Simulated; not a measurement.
# FeCo6Rb2Na, r2SCAN: a self-consistent calculation at fixed positions

Program: an electronic-structure code (development build), plane waves with its own PAW datasets. The cell is a known structure type with other elements put in, at an estimated volume. It was generated, and needn't be a real material.

## Input

Lengths are in Å, energies in eV and positions fractional. Keys for the starting density, mixing and convergence are left out.

```yaml
crystal:
  lattice:
    - [0.0, 4.253023, 4.253023]
    - [4.253023, 0.0, 4.253023]
    - [4.253023, 4.253023, 0.0]
  atoms:
    - { symbol: Fe, position: [0.0, 0.0, 0.0] }
    - { symbol: Co, position: [0.7716, 0.2284, 0.2284] }
    - { symbol: Co, position: [0.2284, 0.7716, 0.2284] }
    - { symbol: Co, position: [0.2284, 0.7716, 0.7716] }
    - { symbol: Co, position: [0.7716, 0.2284, 0.7716] }
    - { symbol: Co, position: [0.2284, 0.2284, 0.7716] }
    - { symbol: Co, position: [0.7716, 0.7716, 0.2284] }
    - { symbol: Rb, position: [0.25, 0.25, 0.25] }
    - { symbol: Rb, position: [0.75, 0.75, 0.75] }
    - { symbol: Na, position: [0.5, 0.5, 0.5] }
kpoints:
  mp_grid: { grid: [4, 4, 4], shift: [0.0, 0.0, 0.0] }
magnetization:
  spin_polarized: false
scf:
  occupations: { method: fermi_dirac }
  lower_state_search: "off"
hamiltonian:
  pseudopotentials: { kind: paw }
  xc: r2scan
basis:
  ecutwfc: 500
```

## Result

- Free energy: -43298.2154 eV per cell, -4329.8215 eV per atom (its zero depends on the PAW datasets)
- Energy extrapolated to zero smearing: -43298.0458 eV per cell
- Valence electrons: 145
- k-points at the start of the run: 8
- Spin: not polarised

Electrons near each atom are the smooth valence density's integral over a sphere (radii in Å: Fe 1.40, Co 1.39, Rb 1.40, Na 1.40). The spheres may overlap, only waves up to 11 Å⁻¹ are summed, and the values aren't ionic charges.

| Atom | Electrons |
|---|---|
| Fe 1 | 19.01 |
| Co 2 | 16.97 |
| Co 3 | 16.97 |
| Co 4 | 16.97 |
| Co 5 | 16.97 |
| Co 6 | 16.97 |
| Co 7 | 16.97 |
| Rb 8 | 7.66 |
| Rb 9 | 7.66 |
| Na 10 | 9.13 |

Long-wave Fourier components of the smooth valence density, as its integral over the cell times exp(-iG·r), in electrons:

| h k l | d, Å | Re | Im |
|---|---|---|---|
| 0 0 1 | 4.911 | 18.4 | 0.00 |
| 0 1 0 | 4.911 | 18.4 | 0.00 |
| 1 0 0 | 4.911 | 18.4 | 0.00 |
| 1 1 1 | 4.911 | 18.4 | 0.00 |
| 0 1 1 | 4.253 | 39.1 | 0.00 |
| 1 0 1 | 4.253 | 39.1 | 0.00 |
| 1 1 0 | 4.253 | 39.1 | 0.00 |
| 1 2 1 | 3.007 | 3.04 | 0.00 |
| 2 1 1 | 3.007 | 3.04 | 0.00 |
| 0 1 -1 | 3.007 | 3.04 | 0.00 |
| 1 0 -1 | 3.007 | 3.04 | 0.00 |
| 1 1 2 | 3.007 | 3.04 | 0.00 |
| 1 -1 0 | 3.007 | 3.04 | 0.00 |
| 0 1 2 | 2.565 | 1.27 | 0.00 |

This state isn't known to be the ground state.
